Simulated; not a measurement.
# Co4B4, a composed functional: a self-consistent calculation at fixed positions

Program: an electronic-structure code (development build), plane waves with its own PAW datasets. The cell is strained, with displaced atoms. It was generated, and needn't be a real material.

## Input

Lengths are in Å, energies in eV and positions fractional. Keys for the starting density, mixing and convergence are left out.

```yaml
crystal:
  lattice:
    - [4.017032, -0.025301, 0.004529]
    - [-0.033601, 5.353836, 0.019118]
    - [0.003794, 0.012059, 3.389385]
  atoms:
    - { symbol: Co, position: [0.111797, 0.176874, 0.229833] }
    - { symbol: Co, position: [0.865671, 0.829983, 0.712468] }
    - { symbol: Co, position: [0.610528, 0.332519, 0.727329] }
    - { symbol: Co, position: [0.406886, 0.680632, 0.232329] }
    - { symbol: B, position: [0.674468, 0.018088, 0.249794] }
    - { symbol: B, position: [0.318219, 0.961959, 0.740336] }
    - { symbol: B, position: [0.166141, 0.460709, 0.748533] }
    - { symbol: B, position: [0.865069, 0.531048, 0.238904] }
kpoints:
  mp_grid: { grid: [5, 4, 5], shift: [0.5, 0.5, 0.5] }
magnetization:
  spin_polarized: false
scf:
  occupations: { method: fermi_dirac, width: 0.0987 }
  lower_state_search: "off"
hamiltonian:
  pseudopotentials: { kind: paw }
  xc: { exchange: { b88: 0.18, rpw86: 0.82 }, correlation: pbe }
basis:
  ecutwfc: 420
```

## Result

- Free energy: -21229.4540 eV per cell, -2653.6817 eV per atom (its zero depends on the PAW datasets)
- Energy extrapolated to zero smearing: -21229.4060 eV per cell
- Valence electrons: 80
- k-points at the start of the run: 50
- Spin: not polarised

Electrons near each atom are the smooth valence density's integral over a sphere (radii in Å: Co 1.39, B 1.15). The spheres may overlap, only waves up to 11 Å⁻¹ are summed, and the values aren't ionic charges.

| Atom | Electrons |
|---|---|
| Co 1 | 17.12 |
| Co 2 | 17.21 |
| Co 3 | 17.05 |
| Co 4 | 17.13 |
| B 5 | 2.97 |
| B 6 | 2.88 |
| B 7 | 2.93 |
| B 8 | 2.89 |

Long-wave Fourier components of the smooth valence density, as the integral over the cell of the density times exp(-iG·r), in electrons:

| h k l | d, Å | Re | Im |
|---|---|---|---|
| 0 1 0 | 5.353 | 0.15 | 0.44 |
| 1 0 0 | 4.017 | -1.93 | 2.45 |
| 0 0 1 | 3.389 | -1.86 | -0.33 |
| 1 -1 0 | 3.232 | 17.7 | 2.60 |
| 1 1 0 | 3.194 | 12.9 | -2.53 |
| 0 1 1 | 2.873 | -0.21 | -1.73 |
| 0 1 -1 | 2.854 | -0.92 | -0.62 |
| 0 2 0 | 2.677 | -23.1 | 2.13 |
| 1 0 1 | 2.593 | -26.4 | -5.28 |
| 1 0 -1 | 2.587 | 25.5 | -4.01 |
| 1 -1 -1 | 2.342 | -28.8 | 3.50 |
| 1 -1 1 | 2.336 | 26.5 | 4.09 |
| 1 1 1 | 2.332 | -29.2 | -4.74 |
| 1 1 -1 | 2.317 | 29.2 | -5.01 |

This state isn't known to be the ground state. Spin polarisation was switched off, and a magnetic state may lie much lower.
